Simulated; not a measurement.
# Au2Si2Tl, PBE: a self-consistent calculation at fixed positions

Program: an electronic-structure code (development build), plane waves with its own PAW datasets. The cell is a known structure type with other elements put in, then strained and with its atoms displaced. It was generated, and needn't be a real material.

## Input

Lengths are in Å, energies in eV and positions fractional. Keys for the starting density, mixing and convergence are left out.

```yaml
crystal:
  lattice:
    - [-0.001075, 4.331718, 0.000607]
    - [4.33854, -0.001075, -0.000195]
    - [2.168964, 2.164601, -5.146335]
  atoms:
    - { symbol: Au, position: [0.781199, 0.292142, 0.515599] }
    - { symbol: Au, position: [0.247254, 0.739053, 0.517825] }
    - { symbol: Si, position: [0.399804, 0.356188, 0.215995] }
    - { symbol: Si, position: [0.599237, 0.618054, 0.782459] }
    - { symbol: Tl, position: [0.95841, 0.947773, 0.97218] }
kpoints:
  mp_grid: { grid: [5, 5, 4], shift: [0.5, 0.5, 0.0] }
magnetization:
  spin_polarized: false
scf:
  occupations: { method: gaussian, width: 0.0363 }
  lower_state_search: "off"
hamiltonian:
  pseudopotentials: { kind: paw }
  xc: pbe
basis:
  ecutwfc: 420
```

## Result

- Free energy: -39013.4052 eV per cell, -7802.6810 eV per atom (its zero depends on the PAW datasets)
- Energy extrapolated to zero smearing: -39013.4046 eV per cell
- Valence electrons: 59
- k-points at the start of the run: 51
- Spin: not polarised

Electrons near each atom are the smooth valence density's integral over a sphere (radii in Å: Au 1.40, Si 1.40, Tl 1.40). The spheres may overlap, only waves up to 11 Å⁻¹ are summed, and the values aren't ionic charges.

| Atom | Electrons |
|---|---|
| Au 1 | 17.96 |
| Au 2 | 17.96 |
| Si 3 | 3.36 |
| Si 4 | 3.59 |
| Tl 5 | 11.30 |

Long-wave Fourier components of the smooth valence density, as its integral over the cell times exp(-iG·r), in electrons:

| h k l | d, Å | Re | Im |
|---|---|---|---|
| 0 0 1 | 5.146 | -20.5 | 5.11 |
| 0 1 1 | 3.998 | 8.95 | 3.04 |
| 0 1 0 | 3.998 | 1.09 | 3.10 |
| 1 0 0 | 3.993 | 8.49 | 2.00 |
| 1 0 1 | 3.992 | 2.42 | 4.24 |
| 1 -1 0 | 3.066 | -14.6 | -0.86 |
| 1 1 1 | 3.065 | -14.7 | 11.7 |
| 0 1 2 | 2.691 | 2.09 | 4.81 |
| 0 1 -1 | 2.691 | 10.4 | 1.04 |
| 1 0 -1 | 2.690 | 4.20 | 0.52 |
| 1 0 2 | 2.689 | 7.48 | 2.88 |
| 1 -1 -1 | 2.634 | 26.7 | 0.89 |
| 1 -1 1 | 2.634 | 26.3 | -1.34 |
| 1 1 0 | 2.633 | 24.5 | -0.43 |

This state isn't known to be the ground state.
